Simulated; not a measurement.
# Mo2As4, a composed functional: a self-consistent calculation at fixed positions

Program: an electronic-structure code (development build), plane waves with its own PAW datasets. The cell is strained, with displaced atoms. It was generated, and needn't be a real material.

## Input

Lengths are in Å, energies in eV and positions fractional. Keys for the starting density, mixing and convergence are left out.

```yaml
crystal:
  lattice:
    - [-0.062098, 3.301178, 0.206089]
    - [4.699117, -1.735898, -0.252762]
    - [-0.58173, 1.244584, -6.826306]
  atoms:
    - { symbol: Mo, position: [0.917449, 0.425195, 0.677614] }
    - { symbol: Mo, position: [0.210694, 0.657865, 0.270862] }
    - { symbol: As, position: [0.12108, 0.266571, 0.939922] }
    - { symbol: As, position: [0.952692, 0.816636, 0.043706] }
    - { symbol: As, position: [0.615502, 0.776349, 0.634868] }
    - { symbol: As, position: [0.450463, 0.202697, 0.350744] }
kpoints:
  mp_grid: { grid: [6, 4, 3], shift: [0.0, 0.0, 0.0] }
magnetization:
  spin_polarized: false
scf:
  occupations: { method: fermi_dirac }
  lower_state_search: "off"
hamiltonian:
  pseudopotentials: { kind: paw }
  xc: { exchange: r2scan, correlation: pbe }
basis:
  ecutwfc: 500
```

## Result

- Free energy: -29388.6636 eV per cell, -4898.1106 eV per atom (its zero depends on the PAW datasets)
- Energy extrapolated to zero smearing: -29388.6295 eV per cell
- Valence electrons: 88
- k-points at the start of the run: 38
- Spin: not polarised

Electrons near each atom are the smooth valence density's integral over a sphere (radii in Å: Mo 1.40, As 1.40). The spheres may overlap, only waves up to 11 Å⁻¹ are summed, and the values aren't ionic charges.

| Atom | Electrons |
|---|---|
| Mo 1 | 12.89 |
| Mo 2 | 12.80 |
| As 3 | 14.39 |
| As 4 | 14.55 |
| As 5 | 14.38 |
| As 6 | 14.08 |

Long-wave Fourier components of the smooth valence density, as its integral over the cell times exp(-iG·r), in electrons:

| h k l | d, Å | Re | Im |
|---|---|---|---|
| 0 0 1 | 6.905 | 1.70 | -0.59 |
| 0 1 0 | 4.662 | -6.01 | 3.55 |
| 0 1 -1 | 3.958 | 3.01 | 4.92 |
| 0 1 1 | 3.775 | 5.86 | -6.11 |
| 0 0 2 | 3.452 | -1.31 | -3.39 |
| 1 -1 0 | 3.129 | 2.98 | 1.03 |
| 1 0 0 | 3.065 | 8.60 | -4.17 |
| 1 -1 1 | 2.999 | -3.92 | 4.91 |
| 1 0 1 | 2.903 | 8.50 | -0.62 |
| 0 1 -2 | 2.845 | -16.1 | -4.25 |
| 1 -1 -1 | 2.721 | 27.4 | -4.09 |
| 1 0 -1 | 2.710 | 35.5 | -12.1 |
| 0 1 2 | 2.709 | 33.6 | 0.72 |
| 1 -1 2 | 2.483 | 24.3 | -1.10 |

This state isn't known to be the ground state.
